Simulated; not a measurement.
# YGe2Rh2, r2SCAN: a self-consistent calculation at fixed positions

Program: an electronic-structure code (development build), plane waves with its own PAW datasets. The cell is strained, with displaced atoms. It was generated, and needn't be a real material.

## Input

Lengths are in Å, energies in eV and positions fractional. Keys for the starting density, mixing and convergence are left out.

```yaml
crystal:
  lattice:
    - [0.002272, 4.221197, -0.001949]
    - [4.231573, 0.002272, -0.006579]
    - [2.125106, 2.114159, -5.227081]
  atoms:
    - { symbol: "Y", position: [0.002674, 0.004928, 0.001581] }
    - { symbol: Ge, position: [0.372967, 0.371038, 0.247202] }
    - { symbol: Ge, position: [0.625157, 0.63117, 0.76458] }
    - { symbol: Rh, position: [0.76113, 0.246051, 0.507302] }
    - { symbol: Rh, position: [0.260788, 0.758951, 0.491995] }
kpoints:
  mp_grid: { grid: [5, 5, 4], shift: [0.0, 0.5, 0.5] }
magnetization:
  spin_polarized: false
scf:
  occupations: { method: fermi_dirac }
  lower_state_search: "off"
hamiltonian:
  pseudopotentials: { kind: paw }
  xc: r2scan
basis:
  ecutwfc: 500
```

## Result

- Free energy: -25300.6564 eV per cell, -5060.1313 eV per atom (its zero depends on the PAW datasets)
- Energy extrapolated to zero smearing: -25300.6155 eV per cell
- Valence electrons: 73
- k-points at the start of the run: 50
- Spin: not polarised

Electrons near each atom are the smooth valence density's integral over a sphere (radii in Å: Y 1.40, Ge 1.40, Rh 1.40). The spheres may overlap, only waves up to 11 Å⁻¹ are summed, and the values aren't ionic charges.

| Atom | Electrons |
|---|---|
| Y 1 | 8.68 |
| Ge 2 | 13.36 |
| Ge 3 | 13.29 |
| Rh 4 | 16.37 |
| Rh 5 | 16.37 |

Long-wave Fourier components of the smooth valence density, as its integral over the cell times exp(-iG·r), in electrons:

| h k l | d, Å | Re | Im |
|---|---|---|---|
| 0 0 1 | 5.223 | -19.5 | -0.20 |
| 0 1 1 | 3.926 | -9.96 | 0.46 |
| 0 1 0 | 3.918 | -7.32 | -0.12 |
| 1 0 1 | 3.915 | -11.1 | 0.42 |
| 1 0 0 | 3.913 | -8.75 | -0.20 |
| 1 1 1 | 2.990 | 2.96 | 0.74 |
| 1 -1 0 | 2.987 | 3.04 | 1.47 |
| 0 1 2 | 2.693 | 14.3 | -1.10 |
| 1 0 2 | 2.687 | 17.6 | -1.05 |
| 1 0 -1 | 2.685 | 17.6 | 0.42 |
| 0 1 -1 | 2.685 | 15.2 | 0.31 |
| 0 0 2 | 2.611 | 5.25 | 1.32 |
| 1 1 2 | 2.598 | 25.5 | -1.99 |
| 1 -1 -1 | 2.595 | 24.3 | -0.87 |

This state isn't known to be the ground state.
